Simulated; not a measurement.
# Al3Er2Si2, PBE: a self-consistent calculation at fixed positions

Program: an electronic-structure code (development build), plane waves with its own PAW datasets. The cell matches entry 1535325 of the Crystallography Open Database, at 1.030 times its volume per atom.

## Input

Lengths are in Å, energies in eV and positions fractional. Keys for the starting density, mixing and convergence are left out.

```yaml
crystal:
  lattice:
    - [0.0, 4.040888, 0.0]
    - [5.071839, -2.020444, 0.0]
    - [1.223244, 0.0, -6.493729]
  atoms:
    - { symbol: Al, position: [0.3052, 0.6104, 0.8659] }
    - { symbol: Al, position: [0.6948, 0.3896, 0.1341] }
    - { symbol: Er, position: [0.61937, 0.23874, 0.67742] }
    - { symbol: Er, position: [0.38063, 0.76126, 0.32258] }
    - { symbol: Si, position: [0.0936, 0.1872, 0.3617] }
    - { symbol: Si, position: [0.9064, 0.8128, 0.6383] }
    - { symbol: Al, position: [0.0, 0.0, 0.0] }
kpoints:
  mp_grid: { grid: [5, 4, 3], shift: [0.0, 0.0, 0.0] }
magnetization:
  spin_polarized: false
scf:
  occupations: { method: fermi_dirac }
  lower_state_search: "off"
hamiltonian:
  pseudopotentials: { kind: paw }
  xc: pbe
basis:
  ecutwfc: 420
```

## Result

- Free energy: -27059.6530 eV per cell, -3865.6647 eV per atom (its zero depends on the PAW datasets)
- Energy extrapolated to zero smearing: -27059.1041 eV per cell
- Valence electrons: 61
- k-points at the start of the run: 31
- Spin: not polarised

Electrons near each atom are the smooth valence density's integral over a sphere (radii in Å: Al 1.40, Er 1.40, Si 1.40). The spheres may overlap, only waves up to 11 Å⁻¹ are summed, and the values aren't ionic charges.

| Atom | Electrons |
|---|---|
| Al 1 | 2.09 |
| Al 2 | 2.09 |
| Er 3 | 20.11 |
| Er 4 | 20.11 |
| Si 5 | 3.51 |
| Si 6 | 3.51 |
| Al 7 | 2.05 |

Long-wave Fourier components of the smooth valence density, as its integral over the cell times exp(-iG·r), in electrons:

| h k l | d, Å | Re | Im |
|---|---|---|---|
| 0 0 1 | 6.494 | -16.4 | 0.00 |
| 0 1 0 | 4.984 | 3.68 | 0.00 |
| 0 1 1 | 4.363 | 24.9 | 0.00 |
| 1 0 0 | 3.745 | -20.8 | 0.00 |
| 1 -1 0 | 3.745 | -20.8 | 0.00 |
| 0 1 -1 | 3.642 | -27.7 | 0.00 |
| 1 0 1 | 3.346 | -10.3 | 0.00 |
| 1 -1 -1 | 3.346 | -10.3 | 0.00 |
| 0 0 2 | 3.247 | -18.6 | 0.00 |
| 1 0 -1 | 3.151 | 27.2 | 0.00 |
| 1 -1 1 | 3.151 | 27.2 | 0.00 |
| 0 1 2 | 2.985 | -22.3 | 0.00 |
| 1 1 0 | 2.567 | 16.5 | 0.00 |
| 1 -2 0 | 2.567 | 16.4 | 0.00 |

This state isn't known to be the ground state.
